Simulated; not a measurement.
# WFeBa2S6, r2SCAN: a self-consistent calculation at fixed positions

Program: an electronic-structure code (development build), plane waves with its own PAW datasets. The cell is a known structure type with other elements put in, then strained and with its atoms displaced. It was generated, and needn't be a real material.

## Input

Lengths are in Å, energies in eV and positions fractional. Keys for the starting density, mixing and convergence are left out.

```yaml
crystal:
  lattice:
    - [-3.223417, 3.310556, 4.557838]
    - [3.643312, -3.253941, 4.81514]
    - [3.158521, 3.189044, -4.517739]
  atoms:
    - { symbol: W, position: [0.966526, 0.000161, 0.982527] }
    - { symbol: Fe, position: [0.464635, 0.492142, 0.950304] }
    - { symbol: Ba, position: [0.755035, 0.292669, 0.503757] }
    - { symbol: Ba, position: [0.206907, 0.743093, 0.521717] }
    - { symbol: S, position: [0.268283, 0.212146, 0.481989] }
    - { symbol: S, position: [0.227151, 0.747252, 0.967253] }
    - { symbol: S, position: [0.768004, 0.781157, 0.528535] }
    - { symbol: S, position: [0.781937, 0.305314, 0.06627] }
    - { symbol: S, position: [0.282949, 0.243326, 0.051635] }
    - { symbol: S, position: [0.808807, 0.760733, 0.018721] }
kpoints:
  mp_grid: { grid: [4, 3, 4], shift: [0.0, 0.0, 0.0] }
magnetization:
  spin_polarized: false
scf:
  occupations: { method: fermi_dirac, width: 0.1453 }
  lower_state_search: "off"
hamiltonian:
  pseudopotentials: { kind: paw }
  xc: r2scan
total_charge: 2
basis:
  ecutwfc: 500
```

## Result

- Free energy: -32274.4216 eV per cell, -3227.4422 eV per atom (its zero depends on the PAW datasets)
- Energy extrapolated to zero smearing: -32274.1402 eV per cell
- Valence electrons: 84
- k-points at the start of the run: 26
- Spin: not polarised

Electrons near each atom are the smooth valence density's integral over a sphere (radii in Å: W 1.40, Fe 1.40, Ba 1.40, S 1.32). The spheres may overlap, only waves up to 11 Å⁻¹ are summed, and the values aren't ionic charges.

| Atom | Electrons |
|---|---|
| W 1 | 12.94 |
| Fe 2 | 15.39 |
| Ba 3 | 7.33 |
| Ba 4 | 7.37 |
| S 5 | 5.36 |
| S 6 | 5.37 |
| S 7 | 5.54 |
| S 8 | 5.36 |
| S 9 | 5.33 |
| S 10 | 5.59 |

Long-wave Fourier components of the smooth valence density, as its integral over the cell times exp(-iG·r), in electrons:

| h k l | d, Å | Re | Im |
|---|---|---|---|
| 0 1 0 | 5.735 | -4.25 | -0.18 |
| 1 0 0 | 5.369 | 1.41 | -0.87 |
| 0 1 -1 | 5.302 | 2.18 | 2.51 |
| 1 0 -1 | 5.271 | -4.05 | 1.46 |
| 1 -1 0 | 4.740 | 19.6 | -2.96 |
| 1 1 -1 | 4.673 | 21.3 | -1.11 |
| 0 0 1 | 4.645 | 19.0 | 3.90 |
| 0 2 -1 | 3.418 | 21.6 | -3.95 |
| 1 1 0 | 3.416 | 21.5 | 6.51 |
| 1 -1 -1 | 3.390 | 22.6 | 0.48 |
| 1 -1 1 | 3.249 | 19.3 | 7.34 |
| 2 0 -1 | 3.244 | 20.5 | 6.96 |
| 1 1 -2 | 3.184 | 19.8 | -3.60 |
| 1 -2 0 | 2.947 | 0.02 | 0.31 |

This state isn't known to be the ground state.
